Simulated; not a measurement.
# B3N6LiSr4, r2SCAN: a self-consistent calculation at fixed positions

Program: an electronic-structure code (development build), plane waves with its own PAW datasets. The cell is a slab in vacuum. It was generated, and needn't be a real material.

## Input

Lengths are in Å, energies in eV and positions fractional. Keys for the starting density, mixing and convergence are left out.

```yaml
crystal:
  lattice:
    - [6.565207, 0.0, 0.0]
    - [-2.215626, 6.32818, 0.0]
    - [0.0, 0.0, 17.213843]
  atoms:
    - { symbol: B, position: [0.095146, 0.106732, 0.265841] }
    - { symbol: B, position: [0.836736, 0.341495, 0.105362] }
    - { symbol: B, position: [0.338573, 0.838797, 0.107738] }
    - { symbol: "N", position: [0.909711, 0.919404, 0.265727] }
    - { symbol: "N", position: [0.92012, 0.236658, 0.049437] }
    - { symbol: "N", position: [0.275285, 0.280912, 0.260473] }
    - { symbol: "N", position: [0.745524, 0.434989, 0.161168] }
    - { symbol: "N", position: [0.241264, 0.925042, 0.052318] }
    - { symbol: "N", position: [0.431043, 0.747923, 0.164198] }
    - { symbol: Li, position: [0.599934, 0.601545, 0.265364] }
    - { symbol: Sr, position: [0.333561, 0.33386, 0.106882] }
    - { symbol: Sr, position: [0.838207, 0.848188, 0.107066] }
    - { symbol: Sr, position: [0.598888, 0.094157, 0.265782] }
    - { symbol: Sr, position: [0.093103, 0.601645, 0.265395] }
kpoints:
  mp_grid: { grid: [3, 3, 1], shift: [0.5, 0.5, 0.0] }
magnetization:
  spin_polarized: false
scf:
  occupations: { method: fermi_dirac }
  lower_state_search: "off"
hamiltonian:
  pseudopotentials: { kind: paw }
  xc: r2scan
basis:
  ecutwfc: 500
```

## Result

- Free energy: -17214.2834 eV per cell, -1229.5917 eV per atom (its zero depends on the PAW datasets)
- Energy extrapolated to zero smearing: -17214.2280 eV per cell
- Valence electrons: 82
- k-points at the start of the run: 5
- Spin: not polarised

Electrons near each atom are the smooth valence density's integral over a sphere (radii in Å: B 1.15, N 1.02, Li 1.40, Sr 1.40). The spheres may overlap, only waves up to 11 Å⁻¹ are summed, and the values aren't ionic charges.

| Atom | Electrons |
|---|---|
| B 1 | 4.00 |
| B 2 | 4.01 |
| B 3 | 4.11 |
| N 4 | 4.94 |
| N 5 | 4.87 |
| N 6 | 5.01 |
| N 7 | 5.00 |
| N 8 | 4.91 |
| N 9 | 5.01 |
| Li 10 | 2.48 |
| Sr 11 | 7.99 |
| Sr 12 | 8.00 |
| Sr 13 | 7.99 |
| Sr 14 | 7.99 |

Long-wave Fourier components of the smooth valence density, as its integral over the cell times exp(-iG·r), in electrons:

| h k l | d, Å | Re | Im |
|---|---|---|---|
| 0 0 1 | 17.214 | 31.4 | -62.1 |
| 0 0 2 | 8.607 | -23.6 | -31.0 |
| 0 1 0 | 6.328 | 4.44 | -2.32 |
| 1 0 0 | 6.196 | 3.86 | -1.76 |
| 0 1 1 | 5.939 | 1.70 | -2.78 |
| 0 1 -1 | 5.939 | 2.77 | 0.10 |
| 1 0 1 | 5.830 | 1.46 | -1.97 |
| 1 0 -1 | 5.830 | 2.25 | 0.07 |
| 0 0 3 | 5.738 | -4.72 | 2.19 |
| 1 -1 0 | 5.410 | 2.19 | 0.80 |
| 1 -1 1 | 5.162 | 2.78 | -1.56 |
| 1 -1 -1 | 5.162 | 1.54 | 1.90 |
| 0 1 2 | 5.098 | 3.60 | -0.32 |
| 0 1 -2 | 5.098 | 1.75 | -3.20 |

This state isn't known to be the ground state.
